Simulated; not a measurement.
# Bi2Cd2Rb2Dy4, r2SCAN: a self-consistent calculation at fixed positions

Program: an electronic-structure code (development build), plane waves with its own PAW datasets. The cell is a known structure type with other elements put in, at an estimated volume. It was generated, and needn't be a real material.

## Input

Lengths are in Å, energies in eV and positions fractional. Keys for the starting density, mixing and convergence are left out.

```yaml
crystal:
  lattice:
    - [0.0, 4.250985, 0.0]
    - [6.875003, -2.125492, 0.0]
    - [0.189631, 0.0, -10.153125]
  atoms:
    - { symbol: Bi, position: [0.28313, 0.56626, 0.30409] }
    - { symbol: Bi, position: [0.71687, 0.43374, 0.69591] }
    - { symbol: Cd, position: [0.0, 0.0, 0.5] }
    - { symbol: Cd, position: [0.0, 0.0, 0.0] }
    - { symbol: Rb, position: [0.63792, 0.27584, 0.0724] }
    - { symbol: Rb, position: [0.36208, 0.72416, 0.9276] }
    - { symbol: Dy, position: [0.9196, 0.8392, 0.2559] }
    - { symbol: Dy, position: [0.0804, 0.1608, 0.7441] }
    - { symbol: Dy, position: [0.3567, 0.7134, 0.5534] }
    - { symbol: Dy, position: [0.6433, 0.2866, 0.4466] }
kpoints:
  mp_grid: { grid: [5, 3, 2], shift: [0.0, 0.5, 0.0] }
magnetization:
  spin_polarized: false
scf:
  occupations: { method: fermi_dirac }
hamiltonian:
  pseudopotentials: { kind: paw }
  xc: r2scan
basis:
  ecutwfc: 500
```

## Result

- Free energy: -90367.2530 eV per cell, -9036.7253 eV per atom (its zero depends on the PAW datasets)
- Energy extrapolated to zero smearing: -90366.5863 eV per cell
- Valence electrons: 168
- k-points at the start of the run: 16 (the crystal's symmetry wasn't imposed)
- Spin: not polarised

Electrons near each atom are the smooth valence density's integral over a sphere (radii in Å: Bi 1.40, Cd 1.40, Rb 1.40, Dy 1.40). The spheres may overlap, only waves up to 11 Å⁻¹ are summed, and the values aren't ionic charges.

| Atom | Electrons |
|---|---|
| Bi 1 | 13.26 |
| Bi 2 | 13.26 |
| Cd 3 | 19.13 |
| Cd 4 | 19.03 |
| Rb 5 | 7.54 |
| Rb 6 | 7.54 |
| Dy 7 | 18.01 |
| Dy 8 | 18.01 |
| Dy 9 | 17.94 |
| Dy 10 | 17.94 |

Long-wave Fourier components of the smooth valence density, as its integral over the cell times exp(-iG·r), in electrons:

| h k l | d, Å | Re | Im |
|---|---|---|---|
| 0 0 1 | 10.153 | -32.0 | 0.00 |
| 0 1 0 | 6.874 | 21.2 | 0.00 |
| 0 1 1 | 5.742 | 33.9 | 0.00 |
| 0 1 -1 | 5.643 | -9.28 | 0.00 |
| 0 0 2 | 5.077 | 17.0 | 0.00 |
| 0 1 2 | 4.120 | 26.7 | 0.00 |
| 1 0 0 | 4.061 | 27.9 | 0.00 |
| 1 -1 0 | 4.061 | 27.9 | 0.00 |
| 0 1 -2 | 4.048 | 22.1 | 0.00 |
| 1 0 1 | 3.778 | 18.1 | 0.00 |
| 1 -1 -1 | 3.778 | 18.0 | 0.00 |
| 1 0 -1 | 3.764 | 4.51 | 0.00 |
| 1 -1 1 | 3.764 | 4.52 | 0.00 |
| 0 2 0 | 3.437 | -4.26 | 0.00 |

This state isn't known to be the ground state.
